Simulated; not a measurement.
# Rh3Pa, a composed functional: a self-consistent calculation at fixed positions

Program: an electronic-structure code (development build), plane waves with its own PAW datasets. The cell matches entry 1523566 of the Crystallography Open Database, at 1.010 times its volume per atom.

## Input

Lengths are in Å, energies in eV and positions fractional. Keys for the starting density, mixing and convergence are left out.

```yaml
crystal:
  lattice:
    - [4.050713, 0.0, 0.0]
    - [0.0, 4.050713, 0.0]
    - [0.0, 0.0, 4.050713]
  atoms:
    - { symbol: Rh, position: [0.0, 0.5, 0.5] }
    - { symbol: Rh, position: [0.5, 0.0, 0.5] }
    - { symbol: Rh, position: [0.5, 0.5, 0.0] }
    - { symbol: Pa, position: [0.0, 0.0, 0.0] }
kpoints:
  mp_grid: { grid: [5, 5, 5], shift: [0.0, 0.0, 0.0] }
magnetization:
  spin_polarized: false
scf:
  occupations: { method: fermi_dirac }
  lower_state_search: "off"
hamiltonian:
  pseudopotentials: { kind: paw }
  xc:
    exchange: { pbe: { weight: 1.0, kappa: 0.806, mu: 0.232 } }
    correlation: pbe
basis:
  ecutwfc: 420
```

## Result

- Free energy: -32912.3822 eV per cell, -8228.0956 eV per atom (its zero depends on the PAW datasets)
- Energy extrapolated to zero smearing: -32912.3194 eV per cell
- Valence electrons: 64
- k-points at the start of the run: 10
- Spin: not polarised

Electrons near each atom are the smooth valence density's integral over a sphere (radii in Å: Rh 1.40, Pa 1.40). The spheres may overlap, only waves up to 11 Å⁻¹ are summed, and the values aren't ionic charges.

| Atom | Electrons |
|---|---|
| Rh 1 | 16.40 |
| Rh 2 | 16.40 |
| Rh 3 | 16.40 |
| Pa 4 | 9.94 |

Long-wave Fourier components of the smooth valence density, as its integral over the cell times exp(-iG·r), in electrons:

| h k l | d, Å | Re | Im |
|---|---|---|---|
| 0 0 1 | 4.051 | -5.86 | 0.00 |
| 0 1 0 | 4.051 | -5.86 | 0.00 |
| 1 0 0 | 4.051 | -5.86 | 0.00 |
| 0 1 1 | 2.864 | -6.02 | 0.00 |
| 0 1 -1 | 2.864 | -6.02 | 0.00 |
| 1 0 1 | 2.864 | -6.02 | 0.00 |
| 1 0 -1 | 2.864 | -6.02 | 0.00 |
| 1 1 0 | 2.864 | -6.02 | 0.00 |
| 1 -1 0 | 2.864 | -6.02 | 0.00 |
| 1 1 1 | 2.339 | 27.4 | 0.00 |
| 1 1 -1 | 2.339 | 27.4 | 0.00 |
| 1 -1 1 | 2.339 | 27.4 | 0.00 |
| 1 -1 -1 | 2.339 | 27.4 | 0.00 |
| 0 0 2 | 2.025 | 22.0 | 0.00 |

This state isn't known to be the ground state.
